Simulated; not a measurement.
# Mn2Cl2Ni5As, LDA +U: a self-consistent calculation at fixed positions

Program: an electronic-structure code (development build), plane waves with its own PAW datasets. The cell is a stack of two films. It was generated, and needn't be a real material.

## Input

Lengths are in Å, energies in eV and positions fractional. Keys for the starting density, mixing and convergence are left out.

```yaml
crystal:
  lattice:
    - [6.241765, -0.020891, 0.007858]
    - [-0.011988, 3.607024, 0.004511]
    - [0.008781, 0.008784, 6.982482]
  atoms:
    - { symbol: Mn, position: [0.961314, 0.856711, 0.291501] }
    - { symbol: Cl, position: [0.796387, 0.33217, 0.087799] }
    - { symbol: Cl, position: [0.297628, 0.865419, 0.11256] }
    - { symbol: Ni, position: [0.407343, 0.880645, 0.862533] }
    - { symbol: Ni, position: [0.403705, 0.362676, 0.616409] }
    - { symbol: Ni, position: [0.846097, 0.841628, 0.852926] }
    - { symbol: Ni, position: [0.849767, 0.32552, 0.602366] }
    - { symbol: Ni, position: [0.13503, 0.848317, 0.597363] }
    - { symbol: As, position: [0.617436, 0.871659, 0.605201] }
    - { symbol: Mn, position: [0.129888, 0.351732, 0.881789] }
kpoints:
  mp_grid: { grid: [3, 5, 3], shift: [0.0, 0.0, 0.0] }
magnetization:
  spin_polarized: false
scf:
  occupations: { method: fermi_dirac, width: 0.0335 }
hamiltonian:
  pseudopotentials: { kind: paw }
  xc: lda
  hubbard:
    projectors: all-electron-ortho-atomic
    sites:
      - { species: Mn, l: d, u_eff: 6.53 }
      - { species: Ni, l: d, u_eff: 6.28 }
basis:
  ecutwfc: 420
```

## Result

- Free energy: -43384.4433 eV per cell, -4338.4443 eV per atom (its zero depends on the PAW datasets)
- Energy extrapolated to zero smearing: -43384.4335 eV per cell
- Valence electrons: 149
- k-points at the start of the run: 23
- Spin: not polarised

Electrons near each atom are the smooth valence density's integral over a sphere (radii in Å: Mn 1.40, Cl 1.28, Ni 1.38, As 1.40). The spheres may overlap, only waves up to 11 Å⁻¹ are summed, and the values aren't ionic charges.

| Atom | Electrons |
|---|---|
| Mn 1 | 14.19 |
| Cl 2 | 6.25 |
| Cl 3 | 6.59 |
| Ni 4 | 18.61 |
| Ni 5 | 18.04 |
| Ni 6 | 17.94 |
| Ni 7 | 17.95 |
| Ni 8 | 17.81 |
| As 9 | 14.64 |
| Mn 10 | 14.46 |

Eigenvalues of the Hubbard occupation matrices (for one spin):

- Mn 1 3d: 0.05 0.06 0.91 0.96 0.97
- Ni 4 3d: 0.80 0.92 0.94 0.95 0.96
- Ni 5 3d: 0.82 0.91 0.94 0.95 0.95
- Ni 6 3d: 0.84 0.88 0.92 0.95 0.97
- Ni 7 3d: 0.83 0.88 0.94 0.95 0.96
- Ni 8 3d: 0.86 0.89 0.94 0.95 0.96
- Mn 10 3d: 0.07 0.07 0.90 0.94 0.95

Long-wave Fourier components of the smooth valence density, as its integral over the cell times exp(-iG·r), in electrons:

| h k l | d, Å | Re | Im |
|---|---|---|---|
| 0 0 1 | 6.982 | -13.2 | 55.1 |
| 1 0 0 | 6.242 | 15.1 | -1.58 |
| 1 0 1 | 4.659 | 5.79 | -16.6 |
| 1 0 -1 | 4.648 | -3.86 | 6.04 |
| 0 1 0 | 3.607 | 19.8 | 17.4 |
| 0 0 2 | 3.491 | 0.49 | -15.4 |
| 0 1 1 | 3.208 | 5.60 | 8.46 |
| 0 1 -1 | 3.201 | 3.90 | 5.18 |
| 1 -1 0 | 3.132 | -0.11 | -1.26 |
| 2 0 0 | 3.121 | 3.14 | 26.5 |
| 1 1 0 | 3.114 | 1.16 | 4.32 |
| 1 0 2 | 3.050 | -3.54 | 7.35 |
| 1 0 -2 | 3.044 | -8.33 | -14.0 |
| 1 -1 -1 | 2.859 | 10.2 | 16.0 |

This state isn't known to be the ground state.
